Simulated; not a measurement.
# Cl7Zn2Cs3, a composed functional: a self-consistent calculation at fixed positions

Program: an electronic-structure code (development build), plane waves with its own PAW datasets. The cell is a known structure type with other elements put in, at an estimated volume, with no exact symmetry. It was generated, and needn't be a real material.

## Input

Lengths are in Å, energies in eV and positions fractional. Keys for the starting density, mixing and convergence are left out.

```yaml
crystal:
  lattice:
    - [-0.00294092, 4.88169546, -0.00253888]
    - [4.86389814, -0.00294092, -0.01659019]
    - [2.47368035, 2.44598781, -12.81963061]
  atoms:
    - { symbol: Cl, position: [0.492913, 0.505961, 0.993931] }
    - { symbol: Cl, position: [0.596329, 0.084243, 0.803525] }
    - { symbol: Cl, position: [0.130935, 0.622824, 0.806382] }
    - { symbol: Cl, position: [0.399259, 0.921622, 0.196963] }
    - { symbol: Cl, position: [0.912941, 0.398322, 0.198198] }
    - { symbol: Zn, position: [0.427342, 0.376723, 0.186694] }
    - { symbol: Zn, position: [0.578869, 0.594396, 0.801218] }
    - { symbol: Cs, position: [0.198106, 0.192198, 0.618838] }
    - { symbol: Cs, position: [0.822635, 0.817542, 0.390112] }
    - { symbol: Cl, position: [0.316181, 0.313414, 0.381499] }
    - { symbol: Cl, position: [0.686332, 0.679217, 0.61848] }
    - { symbol: Cs, position: [0.012158, 0.997886, 0.000759] }
kpoints:
  mp_grid: { grid: [4, 4, 2], shift: [0.5, 0.5, 0.0] }
magnetization:
  spin_polarized: false
scf:
  occupations: { method: gaussian, width: 0.123 }
  lower_state_search: "off"
hamiltonian:
  pseudopotentials: { kind: paw }
  xc:
    exchange: { pbe: { weight: 1.0, kappa: 0.596, mu: 0.2688 } }
    correlation: pbe
basis:
  ecutwfc: 420
```

## Result

- Free energy: -31417.5968 eV per cell, -2618.1331 eV per atom (its zero depends on the PAW datasets)
- Energy extrapolated to zero smearing: -31417.5968 eV per cell
- Valence electrons: 100
- k-points at the start of the run: 16
- Spin: not polarised

Electrons near each atom are the smooth valence density's integral over a sphere (radii in Å: Cl 1.28, Zn 1.40, Cs 1.40). The spheres may overlap, only waves up to 11 Å⁻¹ are summed, and the values aren't ionic charges.

| Atom | Electrons |
|---|---|
| Cl 1 | 6.27 |
| Cl 2 | 6.29 |
| Cl 3 | 6.32 |
| Cl 4 | 6.30 |
| Cl 5 | 6.27 |
| Zn 6 | 11.25 |
| Zn 7 | 11.37 |
| Cs 8 | 6.72 |
| Cs 9 | 6.73 |
| Cl 10 | 6.26 |
| Cl 11 | 6.29 |
| Cs 12 | 6.71 |

Long-wave Fourier components of the smooth valence density, as its integral over the cell times exp(-iG·r), in electrons:

| h k l | d, Å | Re | Im |
|---|---|---|---|
| 0 0 1 | 12.810 | 9.77 | 0.80 |
| 0 0 2 | 6.405 | -19.5 | -0.59 |
| 1 0 1 | 4.796 | -14.3 | -3.01 |
| 1 0 0 | 4.795 | -18.2 | -1.86 |
| 0 1 1 | 4.784 | -18.1 | -1.88 |
| 0 1 0 | 4.772 | -14.2 | -1.04 |
| 0 0 3 | 4.270 | -12.1 | -1.55 |
| 1 0 2 | 4.240 | 8.19 | 0.70 |
| 0 1 2 | 4.239 | 1.38 | 1.21 |
| 1 0 -1 | 4.236 | 1.89 | 0.23 |
| 0 1 -1 | 4.214 | 8.30 | 0.89 |
| 0 1 3 | 3.540 | 16.2 | 1.48 |
| 1 0 3 | 3.536 | 17.1 | 1.22 |
| 1 0 -2 | 3.533 | 16.5 | -0.70 |

This state isn't known to be the ground state.
